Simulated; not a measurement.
# Mo6NaSe8, a composed functional: a self-consistent calculation at fixed positions

Program: an electronic-structure code (development build), plane waves with its own PAW datasets. The cell is strained, with displaced atoms. It was generated, and needn't be a real material.

## Input

Lengths are in Å, energies in eV and positions fractional. Keys for the starting density, mixing and convergence are left out.

```yaml
crystal:
  lattice:
    - [4.816821, 2.779277, 3.93065]
    - [-4.82059, 2.784854, 3.931322]
    - [0.002946, -5.565935, 3.932262]
  atoms:
    - { symbol: Mo, position: [0.418693, 0.553966, 0.23179] }
    - { symbol: Mo, position: [0.23964, 0.418379, 0.553553] }
    - { symbol: Mo, position: [0.566835, 0.240377, 0.407653] }
    - { symbol: Mo, position: [0.575217, 0.463348, 0.759705] }
    - { symbol: Mo, position: [0.783558, 0.594766, 0.437287] }
    - { symbol: Mo, position: [0.446411, 0.771753, 0.590709] }
    - { symbol: Na, position: [0.009161, 0.004223, 0.007069] }
    - { symbol: Se, position: [0.758721, 0.366062, 0.108053] }
    - { symbol: Se, position: [0.100269, 0.767545, 0.362254] }
    - { symbol: Se, position: [0.37834, 0.13297, 0.759341] }
    - { symbol: Se, position: [0.240683, 0.620224, 0.883912] }
    - { symbol: Se, position: [0.868405, 0.249399, 0.635534] }
    - { symbol: Se, position: [0.632868, 0.875084, 0.245481] }
    - { symbol: Se, position: [0.229414, 0.239165, 0.227336] }
    - { symbol: Se, position: [0.758849, 0.774109, 0.767596] }
kpoints:
  mp_grid: { grid: [3, 3, 3], shift: [0.5, 0.0, 0.0] }
magnetization:
  spin_polarized: false
scf:
  occupations: { method: fermi_dirac }
  lower_state_search: "off"
hamiltonian:
  pseudopotentials: { kind: paw }
  xc: { exchange: { slater: 0.57, rpbe: 0.43 }, correlation: pbe }
basis:
  ecutwfc: 420
```

## Result

- Free energy: -73893.4537 eV per cell, -4926.2302 eV per atom (its zero depends on the PAW datasets)
- Energy extrapolated to zero smearing: -73893.2906 eV per cell
- Valence electrons: 221
- k-points at the start of the run: 14
- Spin: not polarised

Electrons near each atom are the smooth valence density's integral over a sphere (radii in Å: Mo 1.40, Na 1.40, Se 1.40). The spheres may overlap, only waves up to 11 Å⁻¹ are summed, and the values aren't ionic charges.

| Atom | Electrons |
|---|---|
| Mo 1 | 12.73 |
| Mo 2 | 12.74 |
| Mo 3 | 12.73 |
| Mo 4 | 12.88 |
| Mo 5 | 12.75 |
| Mo 6 | 12.74 |
| Na 7 | 8.33 |
| Se 8 | 15.01 |
| Se 9 | 15.02 |
| Se 10 | 15.05 |
| Se 11 | 15.06 |
| Se 12 | 15.04 |
| Se 13 | 15.08 |
| Se 14 | 15.15 |
| Se 15 | 15.22 |

Long-wave Fourier components of the smooth valence density, as its integral over the cell times exp(-iG·r), in electrons:

| h k l | d, Å | Re | Im |
|---|---|---|---|
| 0 1 0 | 6.815 | -29.2 | 0.20 |
| 0 0 1 | 6.815 | -25.1 | -0.61 |
| 1 0 0 | 6.810 | -27.2 | 2.78 |
| 0 1 -1 | 4.822 | 8.08 | -0.70 |
| 1 -1 0 | 4.819 | 13.1 | 1.03 |
| 1 0 1 | 4.817 | 6.12 | -6.99 |
| 1 0 -1 | 4.817 | 9.51 | 1.73 |
| 0 1 1 | 4.816 | 6.38 | -3.38 |
| 1 1 0 | 4.816 | 5.03 | 3.14 |
| 1 -1 1 | 3.936 | 4.14 | 0.24 |
| 1 1 -1 | 3.934 | 7.78 | -1.79 |
| 1 -1 -1 | 3.933 | 10.1 | 3.37 |
| 1 1 1 | 3.931 | 17.6 | -1.74 |
| 0 2 0 | 3.408 | -35.4 | 3.04 |

This state isn't known to be the ground state.
